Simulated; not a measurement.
# Rh3SmB, PBE with spin-orbit coupling: a self-consistent calculation at fixed positions

Program: an electronic-structure code (development build), plane waves with its own PAW datasets. The cell is strained, with displaced atoms. It was generated, and needn't be a real material.

## Input

Lengths are in Å, energies in eV and positions fractional. Keys for the starting density, mixing and convergence are left out.

```yaml
crystal:
  lattice:
    - [4.246752, -0.014687, 0.025367]
    - [-0.014687, 4.222268, -0.018518]
    - [0.025367, -0.018518, 4.241345]
  atoms:
    - { symbol: Rh, position: [0.032029, 0.482075, 0.503711], spin: 1, spin_axis: [0.00598, -0.00437, 0.99997] }
    - { symbol: Rh, position: [0.410322, 0.959648, 0.541665], spin: 1, spin_axis: [0.00598, -0.00437, 0.99997] }
    - { symbol: Rh, position: [0.507775, 0.464678, 0.006589], spin: 1, spin_axis: [0.00598, -0.00437, 0.99997] }
    - { symbol: Sm, position: [0.969948, 0.9797, 0.970602], spin: 5, spin_axis: [0.00598, -0.00437, 0.99997] }
    - { symbol: B, position: [0.484476, 0.572053, 0.437388] }
kpoints:
  mp_grid: { grid: [4, 4, 4], shift: [0.0, 0.0, 0.0] }
magnetization:
  noncollinear: true
  spin_orbit: true
scf:
  occupations: { method: fermi_dirac }
hamiltonian:
  pseudopotentials: { kind: paw_fr }
  xc: pbe
basis:
  ecutwfc: 420
```

## Result

- Free energy: -27623.9193 eV per cell, -5524.7839 eV per atom (its zero depends on the PAW datasets)
- Energy extrapolated to zero smearing: -27623.7714 eV per cell
- Valence electrons: 70
- k-points at the start of the run: 64
- Spin: spinor wavefunctions
- Total spin moment of the cell: about (-3.2, -2.4, 2.7) μB

Electrons near each atom are the smooth valence density's integral over a sphere (radii in Å: Rh 1.40, Sm 1.40, B 1.15). The spheres may overlap, only waves up to 11 Å⁻¹ are summed, and the values aren't ionic charges. The spin moments are the program's own, under a smooth weight round each atom that overlaps its neighbours', so an atom can show some of a neighbour's spin and they needn't add up to the total.

| Atom | Electrons | Spin moment (x, y, z), μB |
|---|---|---|
| Rh 1 | 16.50 | 0.11, 0.08, -0.09 |
| Rh 2 | 16.78 | 0.10, 0.07, -0.08 |
| Rh 3 | 16.49 | 0.10, 0.07, -0.08 |
| Sm 4 | 13.92 | -3.32, -2.41, 2.76 |
| B 5 | 4.05 | 0.02, 0.02, -0.02 |

Long-wave Fourier components of the smooth valence density, as its integral over the cell times exp(-iG·r), in electrons:

| h k l | d, Å | Re | Im |
|---|---|---|---|
| 1 0 0 | 4.246 | -2.36 | -7.25 |
| 0 0 1 | 4.241 | -3.55 | 4.51 |
| 0 1 0 | 4.222 | -3.89 | 1.30 |
| 1 0 1 | 3.019 | -1.58 | 10.5 |
| 0 1 -1 | 3.005 | 0.50 | -8.33 |
| 1 -1 0 | 3.004 | -0.28 | -1.48 |
| 1 1 0 | 2.984 | 2.07 | -2.86 |
| 1 0 -1 | 2.983 | -4.01 | 9.41 |
| 0 1 1 | 2.979 | -1.00 | 1.68 |
| 1 -1 1 | 2.469 | 31.8 | -4.44 |
| 1 1 1 | 2.443 | 29.8 | 8.02 |
| 1 1 -1 | 2.438 | 27.4 | 10.5 |
| 1 -1 -1 | 2.435 | 30.0 | -0.80 |
| 2 0 0 | 2.123 | 22.9 | 5.18 |

This state isn't known to be the ground state. An open f shell has many self-consistent states, and a run often ends in a higher one.
